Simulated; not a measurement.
# TeSc, PBEsol: a self-consistent calculation at fixed positions

Program: an electronic-structure code (development build), plane waves with its own PAW datasets. The cell is a known structure type with other elements put in, at an estimated volume, with no exact symmetry. It was generated, and needn't be a real material.

## Input

Lengths are in Å, energies in eV and positions fractional. Keys for the starting density, mixing and convergence are left out.

```yaml
crystal:
  lattice:
    - [-0.0341375, 2.76476594, 2.78652404]
    - [2.81551039, 0.02254593, 2.7298406]
    - [2.81628336, 2.70885547, 0.02177296]
  atoms:
    - { symbol: Te, position: [0.467368, 0.509966, 0.534279] }
    - { symbol: Sc, position: [0.979377, 0.110624, 0.972054] }
kpoints:
  mp_grid: { grid: [6, 6, 6], shift: [0.5, 0.5, 0.5] }
magnetization:
  spin_polarized: false
scf:
  occupations: { method: fermi_dirac }
  lower_state_search: "off"
hamiltonian:
  pseudopotentials: { kind: paw }
  xc: pbesol
basis:
  ecutwfc: 420
```

## Result

- Free energy: -9014.3068 eV per cell, -4507.1534 eV per atom (its zero depends on the PAW datasets)
- Energy extrapolated to zero smearing: -9014.2854 eV per cell
- Valence electrons: 27
- k-points at the start of the run: 108
- Spin: not polarised

Electrons near each atom are the smooth valence density's integral over a sphere (radii in Å: Te 1.40, Sc 1.40). The spheres may overlap, only waves up to 11 Å⁻¹ are summed, and the values aren't ionic charges.

| Atom | Electrons |
|---|---|
| Te 1 | 14.51 |
| Sc 2 | 9.94 |

Long-wave Fourier components of the smooth valence density, as its integral over the cell times exp(-iG·r), in electrons:

| h k l | d, Å | Re | Im |
|---|---|---|---|
| 1 0 0 | 3.253 | -3.14 | -1.18 |
| 1 1 1 | 3.201 | -3.73 | -1.86 |
| 0 0 1 | 3.164 | -3.09 | 3.31 |
| 0 1 0 | 3.164 | -4.75 | -3.70 |
| 0 1 1 | 2.833 | 13.9 | -5.47 |
| 1 1 0 | 2.746 | 13.5 | -1.94 |
| 1 0 1 | 2.725 | 14.1 | 1.67 |
| 1 0 -1 | 1.984 | 9.42 | 2.24 |
| 1 -1 0 | 1.975 | 8.42 | 4.51 |
| 2 1 1 | 1.962 | 9.56 | -0.24 |
| 1 2 1 | 1.960 | 7.63 | -4.30 |
| 1 1 2 | 1.952 | 9.42 | -2.49 |
| 0 1 -1 | 1.907 | 7.99 | -2.05 |
| 1 -1 -1 | 1.713 | -1.62 | -0.28 |

This state isn't known to be the ground state.
